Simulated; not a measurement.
# Au6Eu3Si6, PBE: a self-consistent calculation at fixed positions

Program: an electronic-structure code (development build), plane waves with its own PAW datasets. The cell is a slab in vacuum. It was generated, and needn't be a real material.

## Input

Lengths are in Å, energies in eV and positions fractional. Keys for the starting density, mixing and convergence are left out.

```yaml
crystal:
  lattice:
    - [5.874476, 0.0, 0.0]
    - [1.566327, -3.973295, 0.0]
    - [0.0, 0.0, 28.20011]
  atoms:
    - { symbol: Au, position: [0.803141, 0.084207, 0.41471467] }
    - { symbol: Au, position: [0.10643, 0.929673, 0.54879145] }
    - { symbol: Au, position: [0.412552, 0.756564, 0.69858274] }
    - { symbol: Au, position: [0.631226, 0.662274, 0.34384746] }
    - { symbol: Au, position: [0.9461, 0.497372, 0.48504262] }
    - { symbol: Au, position: [0.236186, 0.343563, 0.61752769] }
    - { symbol: Eu, position: [0.027629, 0.944056, 0.30141726] }
    - { symbol: Eu, position: [0.386718, 0.818692, 0.44254092] }
    - { symbol: Eu, position: [0.672333, 0.663387, 0.58617764] }
    - { symbol: Si, position: [0.368894, 0.309955, 0.36888878] }
    - { symbol: Si, position: [0.708491, 0.11467, 0.49401116] }
    - { symbol: Si, position: [0.046191, 0.996668, 0.6425988] }
    - { symbol: Si, position: [0.028078, 0.512307, 0.38777627] }
    - { symbol: Si, position: [0.326356, 0.313536, 0.52719276] }
    - { symbol: Si, position: [0.633004, 0.172356, 0.67409931] }
kpoints:
  mp_grid: { grid: [4, 5, 1], shift: [0.0, 0.5, 0.0] }
magnetization:
  spin_polarized: false
scf:
  occupations: { method: fermi_dirac }
  lower_state_search: "off"
hamiltonian:
  pseudopotentials: { kind: paw }
  xc: pbe
efield:
  axis: 3
  dipole_correction: true
  amplitude: 0.017
basis:
  ecutwfc: 420
```

## Result

- Free energy: -108993.3054 eV per cell, -7266.2204 eV per atom (its zero depends on the PAW datasets)
- Energy extrapolated to zero smearing: -108991.9559 eV per cell
- Valence electrons: 189
- k-points at the start of the run: 11
- Spin: not polarised

Electrons near each atom are the smooth valence density's integral over a sphere (radii in Å: Au 1.40, Eu 1.40, Si 1.40). The spheres may overlap, only waves up to 11 Å⁻¹ are summed, and the values aren't ionic charges.

| Atom | Electrons |
|---|---|
| Au 1 | 18.13 |
| Au 2 | 18.02 |
| Au 3 | 17.81 |
| Au 4 | 17.91 |
| Au 5 | 18.10 |
| Au 6 | 18.06 |
| Eu 7 | 14.69 |
| Eu 8 | 14.81 |
| Eu 9 | 14.71 |
| Si 10 | 3.74 |
| Si 11 | 3.83 |
| Si 12 | 3.55 |
| Si 13 | 3.91 |
| Si 14 | 3.72 |
| Si 15 | 3.24 |

Long-wave Fourier components of the smooth valence density, as its integral over the cell times exp(-iG·r), in electrons:

| h k l | d, Å | Re | Im |
|---|---|---|---|
| 0 0 1 | 28.200 | -137 | -2.38 |
| 0 0 2 | 14.100 | 33.7 | 2.70 |
| 0 0 3 | 9.400 | 27.0 | -0.23 |
| 0 0 4 | 7.050 | -18.9 | -2.90 |
| 0 0 5 | 5.640 | -5.96 | 1.77 |
| 1 0 0 | 5.465 | 5.95 | -2.22 |
| 1 0 1 | 5.365 | 14.9 | -16.8 |
| 1 0 -1 | 5.365 | -36.8 | 14.6 |
| 1 0 2 | 5.096 | -10.7 | 9.00 |
| 1 0 -2 | 5.096 | 51.8 | 1.23 |
| 1 0 3 | 4.725 | -8.42 | 19.0 |
| 1 0 -3 | 4.725 | -40.6 | -22.1 |
| 0 0 6 | 4.700 | 0.53 | 6.29 |
| 1 0 4 | 4.319 | 21.0 | -28.8 |

This state isn't known to be the ground state.
